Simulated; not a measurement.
# GeTl2, a composed functional: a self-consistent calculation at fixed positions

Program: an electronic-structure code (development build), plane waves with its own PAW datasets. The cell is a known structure type with other elements put in, at an estimated volume. It was generated, and needn't be a real material.

## Input

Lengths are in Å, energies in eV and positions fractional. Keys for the starting density, mixing and convergence are left out.

```yaml
crystal:
  lattice:
    - [1.850443, 3.205057, 0.0]
    - [-1.850443, 3.205057, 0.0]
    - [0.0, 0.0, 6.084508]
  atoms:
    - { symbol: Ge, position: [0.0, 0.0, 0.0] }
    - { symbol: Tl, position: [0.33333, 0.33334, 0.25] }
    - { symbol: Tl, position: [0.66667, 0.66666, 0.75] }
kpoints:
  mp_grid: { grid: [6, 6, 3], shift: [0.0, 0.0, 0.5] }
magnetization:
  spin_polarized: false
scf:
  occupations: { method: fermi_dirac }
  lower_state_search: "off"
hamiltonian:
  pseudopotentials: { kind: paw }
  xc:
    exchange: { pbe: { weight: 1.0, kappa: 0.757, mu: 0.1932 } }
    correlation: pbesol
basis:
  ecutwfc: 420
```

## Result

- Free energy: -27115.5537 eV per cell, -9038.5179 eV per atom (its zero depends on the PAW datasets)
- Energy extrapolated to zero smearing: -27115.5237 eV per cell
- Valence electrons: 40
- k-points at the start of the run: 17
- Spin: not polarised

Electrons near each atom are the smooth valence density's integral over a sphere (radii in Å: Ge 1.40, Tl 1.40). The spheres may overlap, only waves up to 11 Å⁻¹ are summed, and the values aren't ionic charges.

| Atom | Electrons |
|---|---|
| Ge 1 | 13.30 |
| Tl 2 | 11.44 |
| Tl 3 | 11.44 |

Long-wave Fourier components of the smooth valence density, as its integral over the cell times exp(-iG·r), in electrons:

| h k l | d, Å | Re | Im |
|---|---|---|---|
| 0 0 1 | 6.085 | 12.5 | 0.00 |
| 0 1 0 | 3.205 | 2.65 | 0.00 |
| 1 1 0 | 3.205 | 2.65 | 0.00 |
| 1 0 0 | 3.205 | 2.65 | 0.00 |
| 0 0 2 | 3.042 | -4.18 | 0.00 |
| 0 1 1 | 2.836 | -1.85 | 0.00 |
| 0 1 -1 | 2.836 | 20.6 | 0.00 |
| 1 1 1 | 2.836 | 20.6 | 0.00 |
| 1 1 -1 | 2.836 | -1.85 | 0.00 |
| 1 0 1 | 2.836 | -1.85 | 0.00 |
| 1 0 -1 | 2.836 | 20.6 | 0.00 |
| 0 1 2 | 2.207 | 12.4 | 0.00 |
| 0 1 -2 | 2.207 | 12.4 | 0.00 |
| 1 0 2 | 2.207 | 12.4 | 0.00 |

This state isn't known to be the ground state.
